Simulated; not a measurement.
# Pd3Pr, PBE +U: a self-consistent calculation at fixed positions

Program: an electronic-structure code (development build), plane waves with its own PAW datasets. The cell matches entry 1540759 of the Crystallography Open Database, at 1.023 times its volume per atom.

## Input

Lengths are in Å, energies in eV and positions fractional. Keys for the starting density, mixing and convergence are left out.

```yaml
crystal:
  lattice:
    - [4.17707402, 0.0, 0.0]
    - [0.0, 4.17707402, 0.0]
    - [0.0, 0.0, 4.17707402]
  atoms:
    - { symbol: Pd, position: [0.0, 0.5, 0.5], spin: 1.0 }
    - { symbol: Pd, position: [0.5, 0.0, 0.5], spin: 1.0 }
    - { symbol: Pd, position: [0.5, 0.5, 0.0], spin: 1.0 }
    - { symbol: Pr, position: [0.0, 0.0, 0.0], spin: 2.0 }
kpoints:
  mp_grid: { grid: [4, 4, 4], shift: [0.0, 0.0, 0.0] }
magnetization:
  spin_polarized: true
scf:
  occupations: { method: fermi_dirac }
hamiltonian:
  pseudopotentials: { kind: paw }
  xc: pbe
  hubbard:
    projectors: atomic
    sites:
      - { species: Pd, l: d, u_eff: 1.98 }
      - { species: Pr, l: f, u_eff: 6.22 }
basis:
  ecutwfc: 420
```

## Result

- Free energy: -27854.3710 eV per cell, -6963.5928 eV per atom (its zero depends on the PAW datasets)
- Energy extrapolated to zero smearing: -27854.3566 eV per cell
- Valence electrons: 67
- k-points at the start of the run: 36 (the crystal's symmetry wasn't imposed)
- Spin: collinear
- Total spin moment of the cell: about 2.0 μB

Electrons near each atom are the smooth valence density's integral over a sphere (radii in Å: Pd 1.40, Pr 1.40). The spheres may overlap, only waves up to 11 Å⁻¹ are summed, and the values aren't ionic charges. The spin moments are the program's own, from other spheres that don't overlap.

| Atom | Electrons | Spin moment, μB |
|---|---|---|
| Pd 1 | 17.34 | 0.00 |
| Pd 2 | 17.34 | -0.01 |
| Pd 3 | 17.34 | -0.01 |
| Pr 4 | 10.50 | 1.98 |

Long-wave Fourier components of the smooth valence density, as its integral over the cell times exp(-iG·r), in electrons:

| h k l | d, Å | Re | Im |
|---|---|---|---|
| 0 0 1 | 4.177 | -6.25 | 0.00 |
| 0 1 0 | 4.177 | -6.25 | 0.00 |
| 1 0 0 | 4.177 | -6.25 | 0.00 |
| 0 1 1 | 2.954 | -6.06 | 0.00 |
| 0 1 -1 | 2.954 | -6.09 | 0.00 |
| 1 0 1 | 2.954 | -6.09 | 0.00 |
| 1 0 -1 | 2.954 | -6.09 | 0.00 |
| 1 1 0 | 2.954 | -6.09 | 0.00 |
| 1 -1 0 | 2.954 | -6.09 | 0.00 |
| 1 1 1 | 2.412 | 32.3 | 0.00 |
| 1 1 -1 | 2.412 | 32.2 | 0.00 |
| 1 -1 1 | 2.412 | 32.2 | 0.00 |
| 1 -1 -1 | 2.412 | 32.3 | 0.00 |
| 0 0 2 | 2.088 | 26.4 | 0.00 |

This state isn't known to be the ground state. An open f shell has many self-consistent states, and a run often ends in a higher one.
